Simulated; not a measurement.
# Sn2Ca6H4, PBE: a self-consistent calculation at fixed positions

Program: an electronic-structure code (development build), plane waves with its own PAW datasets. The cell is a slab in vacuum. It was generated, and needn't be a real material.

## Input

Lengths are in Å, energies in eV and positions fractional. Keys for the starting density, mixing and convergence are left out.

```yaml
crystal:
  lattice:
    - [9.218956, 0.0, 0.0]
    - [-1.43116, 7.286314, 0.0]
    - [0.0, 0.0, 13.387628]
  atoms:
    - { symbol: Sn, position: [0.617792, 0.285392, 0.072533] }
    - { symbol: Sn, position: [0.187608, 0.645556, 0.116162] }
    - { symbol: Ca, position: [0.869933, 0.866057, 0.195962] }
    - { symbol: Ca, position: [0.577232, 0.054221, 0.309007] }
    - { symbol: Ca, position: [0.552406, 0.79267, 0.023412] }
    - { symbol: Ca, position: [0.257966, 0.129509, 0.135583] }
    - { symbol: Ca, position: [0.514782, 0.530342, 0.274781] }
    - { symbol: Ca, position: [0.923258, 0.365404, 0.218144] }
    - { symbol: H, position: [0.84967, 0.064659, 0.294503] }
    - { symbol: H, position: [0.794059, 0.803484, 0.033613] }
    - { symbol: H, position: [0.649638, 0.817163, 0.200313] }
    - { symbol: H, position: [0.017386, 0.126225, 0.143638] }
kpoints:
  mp_grid: { grid: [2, 3, 1], shift: [0.5, 0.5, 0.0] }
magnetization:
  spin_polarized: false
scf:
  occupations: { method: fermi_dirac }
  lower_state_search: "off"
hamiltonian:
  pseudopotentials: { kind: paw }
  xc: pbe
basis:
  ecutwfc: 420
```

## Result

- Free energy: -23012.5716 eV per cell, -1917.7143 eV per atom (its zero depends on the PAW datasets)
- Energy extrapolated to zero smearing: -23012.4089 eV per cell
- Valence electrons: 92
- k-points at the start of the run: 3
- Spin: not polarised

Electrons near each atom are the smooth valence density's integral over a sphere (radii in Å: Sn 1.40, Ca 1.40, H 0.66). The spheres may overlap, only waves up to 11 Å⁻¹ are summed, and the values aren't ionic charges.

| Atom | Electrons |
|---|---|
| Sn 1 | 12.11 |
| Sn 2 | 12.11 |
| Ca 3 | 8.50 |
| Ca 4 | 8.31 |
| Ca 5 | 8.30 |
| Ca 6 | 8.31 |
| Ca 7 | 8.30 |
| Ca 8 | 8.35 |
| H 9 | 0.66 |
| H 10 | 0.62 |
| H 11 | 0.66 |
| H 12 | 0.66 |

Long-wave Fourier components of the smooth valence density, as its integral over the cell times exp(-iG·r), in electrons:

| h k l | d, Å | Re | Im |
|---|---|---|---|
| 0 0 1 | 13.388 | 40.1 | -63.4 |
| 1 0 0 | 9.046 | -15.0 | 9.05 |
| 1 0 1 | 7.495 | 1.01 | 2.70 |
| 1 0 -1 | 7.495 | -11.1 | -5.92 |
| 0 1 0 | 7.286 | -0.25 | -0.78 |
| 0 0 2 | 6.694 | -13.9 | -35.3 |
| 0 1 1 | 6.400 | -5.46 | 3.42 |
| 0 1 -1 | 6.400 | 0.98 | 2.38 |
| 1 -1 0 | 6.298 | -8.51 | 1.99 |
| 1 -1 1 | 5.699 | -4.14 | 1.39 |
| 1 -1 -1 | 5.699 | -6.46 | -6.31 |
| 1 0 2 | 5.381 | -18.4 | -12.8 |
| 1 0 -2 | 5.381 | -0.88 | 3.84 |
| 1 1 0 | 5.205 | 4.53 | 9.32 |

This state isn't known to be the ground state.
